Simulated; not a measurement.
# Sm2Te6, PBE +U: a self-consistent calculation at fixed positions

Program: an electronic-structure code (development build), plane waves with its own PAW datasets. The cell matches entry 4110943 of the Crystallography Open Database, at 0.961 times its volume per atom.

## Input

Lengths are in Å, energies in eV and positions fractional. Keys for the starting density, mixing and convergence are left out.

```yaml
crystal:
  lattice:
    - [2.13875119, 12.66878113, 0.0]
    - [2.13875119, -12.66878113, 0.0]
    - [0.0, 0.0, -4.29003596]
  atoms:
    - { symbol: Sm, position: [0.16959, 0.83041, 0.75], spin: 5.0 }
    - { symbol: Sm, position: [0.83041, 0.16959, 0.25], spin: -5.0 }
    - { symbol: Te, position: [0.29533, 0.70467, 0.75] }
    - { symbol: Te, position: [0.70467, 0.29533, 0.25] }
    - { symbol: Te, position: [0.429, 0.571, 0.25] }
    - { symbol: Te, position: [0.571, 0.429, 0.75] }
    - { symbol: Te, position: [0.07094, 0.92906, 0.25] }
    - { symbol: Te, position: [0.92906, 0.07094, 0.75] }
kpoints:
  mp_grid: { grid: [4, 4, 4], shift: [0.0, 0.0, 0.0] }
magnetization:
  spin_polarized: true
scf:
  occupations: { method: fermi_dirac }
hamiltonian:
  pseudopotentials: { kind: paw }
  xc: pbe
  hubbard:
    projectors: all-electron-ortho-atomic
    sites: [{ species: Sm, l: f, u_eff: 2.71 }]
basis:
  ecutwfc: 420
```

## Result

- Free energy: -58374.5160 eV per cell, -7296.8145 eV per atom (its zero depends on the PAW datasets)
- Energy extrapolated to zero smearing: -58374.4079 eV per cell
- Valence electrons: 128
- k-points at the start of the run: 36 (the crystal's symmetry wasn't imposed)
- Spin: collinear
- Total spin moment of the cell: about 0.0 μB

Electrons near each atom are the smooth valence density's integral over a sphere (radii in Å: Sm 1.40, Te 1.40). The spheres may overlap, only waves up to 11 Å⁻¹ are summed, and the values aren't ionic charges. The spin moments are the program's own, from other spheres that don't overlap.

| Atom | Electrons | Spin moment, μB |
|---|---|---|
| Sm 1 | 13.72 | 5.44 |
| Sm 2 | 13.72 | -5.44 |
| Te 3 | 14.22 | 0.05 |
| Te 4 | 14.22 | -0.05 |
| Te 5 | 14.07 | 0.03 |
| Te 6 | 14.08 | -0.02 |
| Te 7 | 14.07 | -0.03 |
| Te 8 | 14.08 | 0.02 |

Long-wave Fourier components of the smooth valence density, as its integral over the cell times exp(-iG·r), in electrons:

| h k l | d, Å | Re | Im |
|---|---|---|---|
| 1 -1 0 | 12.669 | -3.55 | 0.00 |
| 2 -2 0 | 6.334 | -11.8 | 0.00 |
| 3 -3 0 | 4.223 | -16.4 | 0.00 |
| 0 1 0 | 4.218 | 4.17 | 0.00 |
| 1 0 0 | 4.218 | 4.17 | 0.00 |
| 1 -1 1 | 4.063 | 6.00 | 0.00 |
| 1 -1 -1 | 4.063 | -6.00 | 0.00 |
| 1 -2 0 | 3.816 | -4.03 | 0.01 |
| 2 -1 0 | 3.816 | -4.03 | 0.01 |
| 2 -2 1 | 3.552 | 1.52 | 0.00 |
| 2 -2 -1 | 3.552 | -1.52 | 0.00 |
| 3 -2 0 | 3.269 | -9.21 | 0.00 |
| 2 -3 0 | 3.269 | -9.21 | 0.00 |
| 4 -4 0 | 3.167 | -59.4 | 0.00 |

A later search on this cell and these settings reached a lower state, so the state above isn't the ground state. An open f shell has many self-consistent states, and a run often ends in a higher one.
